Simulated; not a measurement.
# CsYbCl3, r2SCAN with spin-orbit coupling: a self-consistent calculation at fixed positions

Program: an electronic-structure code (development build), plane waves with its own PAW datasets. The cell is a known structure type with other elements put in, at an estimated volume. It was generated, and needn't be a real material.

## Input

Lengths are in Å, energies in eV and positions fractional. Keys for the starting density, mixing and convergence are left out.

```yaml
crystal:
  lattice:
    - [5.514271, 0.0, 0.0]
    - [0.0, 5.514271, 0.0]
    - [0.0, 0.0, 5.544862]
  atoms:
    - { symbol: Cs, position: [0.0, 0.0, 0.0] }
    - { symbol: Yb, position: [0.5, 0.5, 0.512], spin: 1, spin_axis: [0.0, 0.0, 1.0] }
    - { symbol: Cl, position: [0.5, 0.5, 0.974] }
    - { symbol: Cl, position: [0.0, 0.5, 0.5] }
    - { symbol: Cl, position: [0.5, 0.0, 0.5] }
kpoints:
  mp_grid: { grid: [3, 3, 3], shift: [0.5, 0.5, 0.5] }
magnetization:
  noncollinear: true
  spin_orbit: true
scf:
  occupations: { method: cold, width: 0.0107 }
hamiltonian:
  pseudopotentials: { kind: paw_fr }
  xc: r2scan
basis:
  ecutwfc: 500
```

## Result

- Free energy: -22716.9694 eV per cell, -4543.3939 eV per atom (its zero depends on the PAW datasets)
- Energy extrapolated to zero smearing: -22716.9694 eV per cell
- Valence electrons: 54
- k-points at the start of the run: 6
- Spin: spinor wavefunctions, with every site's spin moment under 0.01 μB

Electrons near each atom are the smooth valence density's integral over a sphere (radii in Å: Cs 1.40, Yb 1.40, Cl 1.28). The spheres may overlap, only waves up to 11 Å⁻¹ are summed, and the values aren't ionic charges.

| Atom | Electrons |
|---|---|
| Cs 1 | 6.66 |
| Yb 2 | 22.09 |
| Cl 3 | 6.27 |
| Cl 4 | 6.25 |
| Cl 5 | 6.25 |

Long-wave Fourier components of the smooth valence density, as its integral over the cell times exp(-iG·r), in electrons:

| h k l | d, Å | Re | Im |
|---|---|---|---|
| 0 0 1 | 5.545 | -20.5 | 2.55 |
| 0 1 0 | 5.514 | -20.5 | 0.00 |
| 1 0 0 | 5.514 | -20.5 | 0.00 |
| 0 1 1 | 3.910 | 18.5 | -2.22 |
| 0 1 -1 | 3.910 | 18.5 | 2.22 |
| 1 0 1 | 3.910 | 18.5 | -2.22 |
| 1 0 -1 | 3.910 | 18.5 | 2.22 |
| 1 1 0 | 3.899 | 18.5 | 0.00 |
| 1 -1 0 | 3.899 | 18.5 | 0.00 |
| 1 1 1 | 3.189 | -2.21 | 1.94 |
| 1 1 -1 | 3.189 | -2.21 | -1.94 |
| 1 -1 1 | 3.189 | -2.21 | 1.94 |
| 1 -1 -1 | 3.189 | -2.21 | -1.94 |
| 0 0 2 | 2.772 | 27.4 | -1.34 |

This state isn't known to be the ground state.
